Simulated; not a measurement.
# Cr2O4, r2SCAN: a self-consistent calculation at fixed positions

Program: an electronic-structure code (development build), plane waves with its own PAW datasets. The cell is a known structure type with other elements put in, at an estimated volume. It was generated, and needn't be a real material.

## Input

Lengths are in Å, energies in eV and positions fractional. Keys for the starting density, mixing and convergence are left out.

```yaml
crystal:
  lattice:
    - [4.49742314, 0.0, 0.0]
    - [0.0, 4.49742314, 0.0]
    - [0.0, 0.0, 2.95638864]
  atoms:
    - { symbol: Cr, position: [0.0, 0.0, 0.0], spin: 2.0 }
    - { symbol: Cr, position: [0.5, 0.5, 0.5], spin: 2.0 }
    - { symbol: O, position: [0.304, 0.304, 0.0] }
    - { symbol: O, position: [0.696, 0.696, 0.0] }
    - { symbol: O, position: [0.804, 0.196, 0.5] }
    - { symbol: O, position: [0.196, 0.804, 0.5] }
kpoints:
  mp_grid: { grid: [4, 4, 6], shift: [0.0, 0.0, 0.5] }
magnetization:
  spin_polarized: true
scf:
  occupations: { method: fermi_dirac }
hamiltonian:
  pseudopotentials: { kind: paw }
  xc: r2scan
basis:
  ecutwfc: 500
```

## Result

- Free energy: -9042.3532 eV per cell, -1507.0589 eV per atom (its zero depends on the PAW datasets)
- Energy extrapolated to zero smearing: -9042.3320 eV per cell
- Valence electrons: 52
- k-points at the start of the run: 18
- Spin: collinear
- Total spin moment of the cell: about 4.0 μB

Electrons near each atom are the smooth valence density's integral over a sphere (radii in Å: Cr 1.40, O 0.95). The spheres may overlap, only waves up to 11 Å⁻¹ are summed, and the values aren't ionic charges. The spin moments are the program's own, from other spheres that don't overlap.

| Atom | Electrons | Spin moment, μB |
|---|---|---|
| Cr 1 | 14.35 | 1.92 |
| Cr 2 | 14.35 | 1.92 |
| O 3 | 5.73 | -0.15 |
| O 4 | 5.73 | -0.15 |
| O 5 | 5.73 | -0.15 |
| O 6 | 5.73 | -0.15 |

Long-wave Fourier components of the smooth valence density, as its integral over the cell times exp(-iG·r), in electrons:

| h k l | d, Å | Re | Im |
|---|---|---|---|
| 1 1 0 | 3.180 | 21.0 | 0.00 |
| 1 -1 0 | 3.180 | 21.0 | 0.00 |
| 0 1 1 | 2.470 | 10.8 | 0.00 |
| 0 1 -1 | 2.470 | 10.8 | 0.00 |
| 1 0 1 | 2.470 | 10.8 | 0.00 |
| 1 0 -1 | 2.470 | 10.8 | 0.00 |
| 0 2 0 | 2.249 | 3.94 | 0.00 |
| 2 0 0 | 2.249 | 3.94 | 0.00 |
| 1 1 1 | 2.165 | -11.9 | 0.00 |
| 1 1 -1 | 2.165 | -11.9 | 0.00 |
| 1 -1 1 | 2.165 | 11.9 | 0.00 |
| 1 -1 -1 | 2.165 | 11.9 | 0.00 |
| 1 2 0 | 2.011 | 7.26 | 0.00 |
| 1 -2 0 | 2.011 | -7.26 | 0.00 |

This state isn't known to be the ground state.
